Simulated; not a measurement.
# Ga3Mg3Pb3, HSE06: a self-consistent calculation at fixed positions

Program: an electronic-structure code (development build), plane waves with its own PAW datasets. The cell is a known structure type with other elements put in, then strained and with its atoms displaced. It was generated, and needn't be a real material.

## Input

Lengths are in Å, energies in eV and positions fractional. Keys for the starting density, mixing and convergence are left out.

```yaml
crystal:
  lattice:
    - [3.897761, 6.665331, -0.058337]
    - [-3.788882, 6.602469, -0.164313]
    - [0.064033, -0.077671, 4.566674]
  atoms:
    - { symbol: Ga, position: [0.996478, 0.99066, 0.001894] }
    - { symbol: Ga, position: [0.345771, 0.332454, 0.467757] }
    - { symbol: Ga, position: [0.691814, 0.642171, 0.4881] }
    - { symbol: Mg, position: [0.74134, 0.25898, 0.47596] }
    - { symbol: Mg, position: [0.248625, 0.020803, 0.492998] }
    - { symbol: Mg, position: [0.003521, 0.761769, 0.523755] }
    - { symbol: Pb, position: [0.436701, 0.569474, 0.008218] }
    - { symbol: Pb, position: [0.613435, 0.968289, 0.013578] }
    - { symbol: Pb, position: [0.971906, 0.415675, 0.937449] }
kpoints:
  mp_grid: { grid: [2, 2, 2], shift: [0, 0, 0] }
magnetization:
  spin_polarized: false
scf:
  occupations: { method: methfessel_paxton, width: 0.0585 }
hamiltonian:
  pseudopotentials: { kind: paw }
  xc: hse06
basis:
  ecutwfc: 420
```

## Result

The hybrid ran on the mesh above. Its free energy and density were then corrected to a 3×3×4 mesh, by adding the change that a PBE run showed between the two meshes.

- Free energy: -52852.3129 eV per cell, -5872.4792 eV per atom (its zero depends on the PAW datasets)
- Valence electrons: 111
- k-points at the start of the run: 8
- Spin: not polarised

Electrons near each atom are the smooth valence density's integral over a sphere (radii in Å: Ga 1.40, Mg 1.40, Pb 1.40). The spheres may overlap, only waves up to 11 Å⁻¹ are summed, and the values aren't ionic charges.

| Atom | Electrons |
|---|---|
| Ga 1 | 11.87 |
| Ga 2 | 11.77 |
| Ga 3 | 11.85 |
| Mg 4 | 8.86 |
| Mg 5 | 8.75 |
| Mg 6 | 8.81 |
| Pb 7 | 11.95 |
| Pb 8 | 11.94 |
| Pb 9 | 11.95 |

Long-wave Fourier components of the smooth valence density, as its integral over the cell times exp(-iG·r), in electrons:

| h k l | d, Å | Re | Im |
|---|---|---|---|
| 1 0 0 | 6.698 | 1.21 | 6.68 |
| 1 1 0 | 6.630 | 1.90 | -0.95 |
| 0 1 0 | 6.599 | -1.85 | -0.18 |
| 0 0 1 | 4.563 | -5.01 | -0.96 |
| 2 1 0 | 3.860 | 11.7 | -4.89 |
| 1 -1 0 | 3.842 | 15.7 | -3.31 |
| 0 1 -1 | 3.828 | 8.39 | 6.02 |
| 1 1 -1 | 3.821 | 4.54 | 1.68 |
| 1 2 0 | 3.803 | 6.30 | 4.10 |
| 1 0 1 | 3.784 | 4.66 | 10.1 |
| 1 0 -1 | 3.758 | 5.51 | -3.91 |
| 1 1 1 | 3.701 | 9.09 | -2.95 |
| 0 1 1 | 3.683 | 5.50 | 1.60 |
| 2 0 0 | 3.349 | 6.55 | 2.27 |

This state isn't known to be the ground state.
